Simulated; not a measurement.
# IrCe2In8, PBE: a self-consistent calculation at fixed positions

Program: an electronic-structure code (development build), plane waves with its own PAW datasets. The cell matches entry 4000238 of the Crystallography Open Database, at 1.028 times its volume per atom.

## Input

Lengths are in Å, energies in eV and positions fractional. Keys for the starting density, mixing and convergence are left out.

```yaml
crystal:
  lattice:
    - [4.714527, 0.0, 0.0]
    - [0.0, 4.714527, 0.0]
    - [0.0, 0.0, 12.308639]
  atoms:
    - { symbol: Ir, position: [0.0, 0.0, 0.5] }
    - { symbol: Ce, position: [0.0, 0.0, 0.80602] }
    - { symbol: Ce, position: [0.0, 0.0, 0.19398] }
    - { symbol: In, position: [0.5, 0.0, 0.0] }
    - { symbol: In, position: [0.0, 0.5, 0.0] }
    - { symbol: In, position: [0.0, 0.5, 0.61993] }
    - { symbol: In, position: [0.5, 0.0, 0.61993] }
    - { symbol: In, position: [0.0, 0.5, 0.38007] }
    - { symbol: In, position: [0.5, 0.0, 0.38007] }
    - { symbol: In, position: [0.5, 0.5, 0.80562] }
    - { symbol: In, position: [0.5, 0.5, 0.19438] }
kpoints:
  mp_grid: { grid: [4, 4, 2], shift: [0.0, 0.0, 0.0] }
magnetization:
  spin_polarized: false
scf:
  occupations: { method: fermi_dirac }
  lower_state_search: "off"
hamiltonian:
  pseudopotentials: { kind: paw }
  xc: pbe
basis:
  ecutwfc: 420
```

## Result

- Free energy: -69873.7953 eV per cell, -6352.1632 eV per atom (its zero depends on the PAW datasets)
- Energy extrapolated to zero smearing: -69873.5549 eV per cell
- Valence electrons: 145
- k-points at the start of the run: 12
- Spin: not polarised

Electrons near each atom are the smooth valence density's integral over a sphere (radii in Å: Ir 1.40, Ce 1.40, In 1.40). The spheres may overlap, only waves up to 11 Å⁻¹ are summed, and the values aren't ionic charges.

| Atom | Electrons |
|---|---|
| Ir 1 | 15.97 |
| Ce 2 | 9.35 |
| Ce 3 | 9.35 |
| In 4 | 11.45 |
| In 5 | 11.45 |
| In 6 | 11.53 |
| In 7 | 11.53 |
| In 8 | 11.53 |
| In 9 | 11.53 |
| In 10 | 11.47 |
| In 11 | 11.47 |

Long-wave Fourier components of the smooth valence density, as its integral over the cell times exp(-iG·r), in electrons:

| h k l | d, Å | Re | Im |
|---|---|---|---|
| 0 0 1 | 12.309 | -11.6 | 0.00 |
| 0 0 2 | 6.154 | 8.75 | 0.00 |
| 0 1 0 | 4.715 | 9.11 | 0.00 |
| 1 0 0 | 4.715 | 9.11 | 0.00 |
| 0 1 1 | 4.403 | -14.9 | 0.00 |
| 0 1 -1 | 4.403 | -14.9 | 0.00 |
| 1 0 1 | 4.403 | -14.9 | 0.00 |
| 1 0 -1 | 4.403 | -14.9 | 0.00 |
| 0 0 3 | 4.103 | 1.79 | 0.00 |
| 0 1 2 | 3.743 | 16.3 | 0.00 |
| 0 1 -2 | 3.743 | 16.3 | 0.00 |
| 1 0 2 | 3.743 | 16.3 | 0.00 |
| 1 0 -2 | 3.743 | 16.3 | 0.00 |
| 1 1 0 | 3.334 | -11.4 | 0.00 |

This state isn't known to be the ground state.
